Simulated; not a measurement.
# O4Au2K2Nb4, PBE: a self-consistent calculation at fixed positions

Program: an electronic-structure code (development build), plane waves with its own PAW datasets. The cell is disordered. It was generated, and needn't be a real material.

## Input

Lengths are in Å, energies in eV and positions fractional. Keys for the starting density, mixing and convergence are left out.

```yaml
crystal:
  lattice:
    - [6.035769, 0.131697, 1.778413]
    - [0.398126, 5.54959, 0.822329]
    - [-0.188189, -0.566553, 6.42695]
  atoms:
    - { symbol: O, position: [0.84533, 0.520975, 0.184715] }
    - { symbol: O, position: [0.462325, 0.012316, 0.189469] }
    - { symbol: O, position: [0.739811, 0.814446, 0.145872] }
    - { symbol: O, position: [0.250842, 0.130786, 0.740071] }
    - { symbol: Au, position: [0.951235, 0.385621, 0.837717] }
    - { symbol: Au, position: [0.171731, 0.145668, 0.081635] }
    - { symbol: K, position: [0.562019, 0.672735, 0.525918] }
    - { symbol: K, position: [0.015887, 0.859473, 0.617958] }
    - { symbol: Nb, position: [0.580637, 0.198474, 0.807555] }
    - { symbol: Nb, position: [0.721336, 0.162522, 0.3293] }
    - { symbol: Nb, position: [0.46937, 0.652013, 0.02918] }
    - { symbol: Nb, position: [0.224547, 0.353698, 0.433976] }
kpoints:
  mp_grid: { grid: [3, 3, 3], shift: [0.5, 0.5, 0.0] }
magnetization:
  spin_polarized: false
scf:
  occupations: { method: fermi_dirac }
  lower_state_search: "off"
hamiltonian:
  pseudopotentials: { kind: paw }
  xc: pbe
basis:
  ecutwfc: 420
```

## Result

- Free energy: -49838.3220 eV per cell, -4153.1935 eV per atom (its zero depends on the PAW datasets)
- Energy extrapolated to zero smearing: -49838.1333 eV per cell
- Valence electrons: 132
- k-points at the start of the run: 14
- Spin: not polarised

Electrons near each atom are the smooth valence density's integral over a sphere (radii in Å: O 0.95, Au 1.40, K 1.40, Nb 1.40). The spheres may overlap, only waves up to 11 Å⁻¹ are summed, and the values aren't ionic charges.

| Atom | Electrons |
|---|---|
| O 1 | 5.47 |
| O 2 | 5.56 |
| O 3 | 5.49 |
| O 4 | 5.61 |
| Au 5 | 18.01 |
| Au 6 | 18.09 |
| K 7 | 8.04 |
| K 8 | 7.99 |
| Nb 9 | 11.18 |
| Nb 10 | 11.10 |
| Nb 11 | 11.01 |
| Nb 12 | 11.10 |

Long-wave Fourier components of the smooth valence density, as its integral over the cell times exp(-iG·r), in electrons:

| h k l | d, Å | Re | Im |
|---|---|---|---|
| 0 0 1 | 6.245 | 17.0 | -2.49 |
| 1 0 0 | 6.048 | 1.37 | -1.09 |
| 0 1 0 | 5.575 | 1.08 | -29.0 |
| 1 0 1 | 5.005 | 2.80 | 6.96 |
| 1 1 0 | 4.367 | -18.6 | -21.5 |
| 0 1 1 | 4.212 | 7.17 | -14.6 |
| 0 1 -1 | 4.108 | -4.31 | 1.30 |
| 1 1 1 | 3.967 | -7.69 | -19.5 |
| 1 0 -1 | 3.891 | 0.28 | -11.1 |
| 1 -1 0 | 3.875 | 5.44 | 6.07 |
| 1 -1 1 | 3.522 | 5.99 | -10.8 |
| 1 1 -1 | 3.287 | -8.07 | -26.2 |
| 0 0 2 | 3.123 | -3.83 | -4.70 |
| 1 0 2 | 3.104 | -15.1 | -14.6 |

This state isn't known to be the ground state.
